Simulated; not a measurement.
# Mn2Fe4O8, PBE: a self-consistent calculation at fixed positions

Program: an electronic-structure code (development build), plane waves with its own PAW datasets. The cell is strained, with displaced atoms. It was generated, and needn't be a real material.

## Input

Lengths are in Å, energies in eV and positions fractional. Keys for the starting density, mixing and convergence are left out.

```yaml
crystal:
  lattice:
    - [-0.062674, 4.297889, 4.372874]
    - [4.317478, 0.036639, 4.273561]
    - [4.364388, 4.245486, -0.01027]
  atoms:
    - { symbol: Mn, position: [0.018113, 0.978187, 0.00768] }
    - { symbol: Mn, position: [0.244239, 0.248057, 0.240018] }
    - { symbol: Fe, position: [0.621241, 0.630453, 0.586214] }
    - { symbol: Fe, position: [0.137011, 0.631614, 0.590496] }
    - { symbol: Fe, position: [0.640645, 0.581615, 0.171526] }
    - { symbol: Fe, position: [0.602167, 0.14153, 0.634502] }
    - { symbol: O, position: [0.333679, 0.375685, 0.388593] }
    - { symbol: O, position: [0.360895, 0.871799, 0.903297] }
    - { symbol: O, position: [0.39854, 0.374008, 0.85194] }
    - { symbol: O, position: [0.879086, 0.384034, 0.886716] }
    - { symbol: O, position: [0.853992, 0.372654, 0.406521] }
    - { symbol: O, position: [0.885219, 0.905605, 0.843089] }
    - { symbol: O, position: [0.384968, 0.890602, 0.362766] }
    - { symbol: O, position: [0.866092, 0.895086, 0.387453] }
kpoints:
  mp_grid: { grid: [4, 4, 4], shift: [0.0, 0.0, 0.0] }
magnetization:
  spin_polarized: false
scf:
  occupations: { method: fermi_dirac }
  lower_state_search: "off"
hamiltonian:
  pseudopotentials: { kind: paw }
  xc: pbe
basis:
  ecutwfc: 420
```

## Result

- Free energy: -30249.5078 eV per cell, -2160.6791 eV per atom (its zero depends on the PAW datasets)
- Energy extrapolated to zero smearing: -30249.1138 eV per cell
- Valence electrons: 142
- k-points at the start of the run: 36
- Spin: not polarised

Electrons near each atom are the smooth valence density's integral over a sphere (radii in Å: Mn 1.40, Fe 1.40, O 0.95). The spheres may overlap, only waves up to 11 Å⁻¹ are summed, and the values aren't ionic charges.

| Atom | Electrons |
|---|---|
| Mn 1 | 15.42 |
| Mn 2 | 15.37 |
| Fe 3 | 15.74 |
| Fe 4 | 15.53 |
| Fe 5 | 15.56 |
| Fe 6 | 15.67 |
| O 7 | 5.61 |
| O 8 | 5.61 |
| O 9 | 5.61 |
| O 10 | 5.51 |
| O 11 | 5.65 |
| O 12 | 5.56 |
| O 13 | 5.66 |
| O 14 | 5.59 |

Long-wave Fourier components of the smooth valence density, as the integral over the cell of the density times exp(-iG·r), in electrons:

| h k l | d, Å | Re | Im |
|---|---|---|---|
| 1 0 0 | 5.067 | -7.46 | 3.89 |
| 0 0 1 | 4.985 | -14.1 | 0.82 |
| 1 1 1 | 4.972 | -11.2 | -4.70 |
| 0 1 0 | 4.915 | -8.12 | 3.80 |
| 0 1 1 | 4.371 | 8.67 | 0.52 |
| 1 1 0 | 4.327 | 4.40 | -0.43 |
| 1 0 1 | 4.253 | 5.58 | -3.79 |
| 1 0 -1 | 3.114 | 21.3 | -2.15 |
| 2 1 1 | 3.065 | 20.9 | -8.58 |
| 1 -1 0 | 3.053 | 19.8 | -7.57 |
| 1 1 2 | 3.043 | 21.9 | -0.93 |
| 1 2 1 | 3.037 | 20.9 | 4.57 |
| 0 1 -1 | 3.002 | 20.9 | -8.28 |
| 1 -1 -1 | 2.653 | 20.0 | 20.2 |

This state isn't known to be the ground state. Spin polarisation was switched off, and a magnetic state may lie much lower.
